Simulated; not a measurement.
# O4AsB, Hartree-Fock: a self-consistent calculation at fixed positions

Program: an electronic-structure code (development build), plane waves with its own PAW datasets. The cell matches entry 1534965 of the Crystallography Open Database, at 0.991 times its volume per atom.

## Input

Lengths are in Å, energies in eV and positions fractional. Keys for the starting density, mixing and convergence are left out.

```yaml
crystal:
  lattice:
    - [0.0, 4.45215, 0.0]
    - [4.45215, 0.0, 0.0]
    - [2.226075, 2.226075, -3.396557]
  atoms:
    - { symbol: O, position: [0.40589, 0.29022, 0.73524] }
    - { symbol: O, position: [0.70978, 0.14113, 0.26476] }
    - { symbol: O, position: [0.85887, 0.97454, 0.73524] }
    - { symbol: O, position: [0.02546, 0.59411, 0.26476] }
    - { symbol: As, position: [0.0, 0.0, 0.0] }
    - { symbol: B, position: [0.75, 0.25, 0.5] }
kpoints:
  mp_grid: { grid: [3, 3, 3], shift: [0, 0, 0] }
magnetization:
  spin_polarized: false
scf:
  occupations: { method: cold, width: 0.2155 }
hamiltonian:
  pseudopotentials: { kind: paw }
  xc: hf
basis:
  ecutwfc: 420
```

## Result

The hybrid ran on the mesh above. Its free energy and density were then corrected to a 5×5×5 mesh, by adding the change that a PBE run showed between the two meshes.

- Free energy: -7208.5216 eV per cell, -1201.4203 eV per atom (its zero depends on the PAW datasets)
- Valence electrons: 42
- k-points at the start of the run: 6
- Spin: not polarised

Electrons near each atom are the smooth valence density's integral over a sphere (radii in Å: O 0.95, As 1.40, B 1.15). The spheres may overlap, only waves up to 11 Å⁻¹ are summed, and the values aren't ionic charges.

| Atom | Electrons |
|---|---|
| O 1 | 6.06 |
| O 2 | 6.06 |
| O 3 | 6.06 |
| O 4 | 6.06 |
| As 5 | 16.91 |
| B 6 | 5.02 |

Long-wave Fourier components of the smooth valence density, as its integral over the cell times exp(-iG·r), in electrons:

| h k l | d, Å | Re | Im |
|---|---|---|---|
| 0 1 0 | 3.724 | 13.5 | -6.59 |
| 0 1 1 | 3.724 | 13.5 | 6.59 |
| 1 0 0 | 3.724 | 13.5 | 6.59 |
| 1 0 1 | 3.724 | 13.5 | -6.59 |
| 0 0 1 | 3.397 | 7.33 | 0.00 |
| 1 1 1 | 3.148 | 7.31 | 0.00 |
| 1 -1 0 | 3.148 | 7.31 | 0.00 |
| 1 1 0 | 2.309 | 8.82 | 12.3 |
| 1 1 2 | 2.309 | 8.82 | -12.3 |
| 1 -1 1 | 2.309 | 8.82 | 12.3 |
| 1 -1 -1 | 2.309 | 8.82 | -12.3 |
| 0 2 1 | 2.226 | -1.11 | 0.00 |
| 2 0 1 | 2.226 | -1.11 | 0.00 |
| 0 1 2 | 2.018 | 5.20 | 2.29 |

This state isn't known to be the ground state.
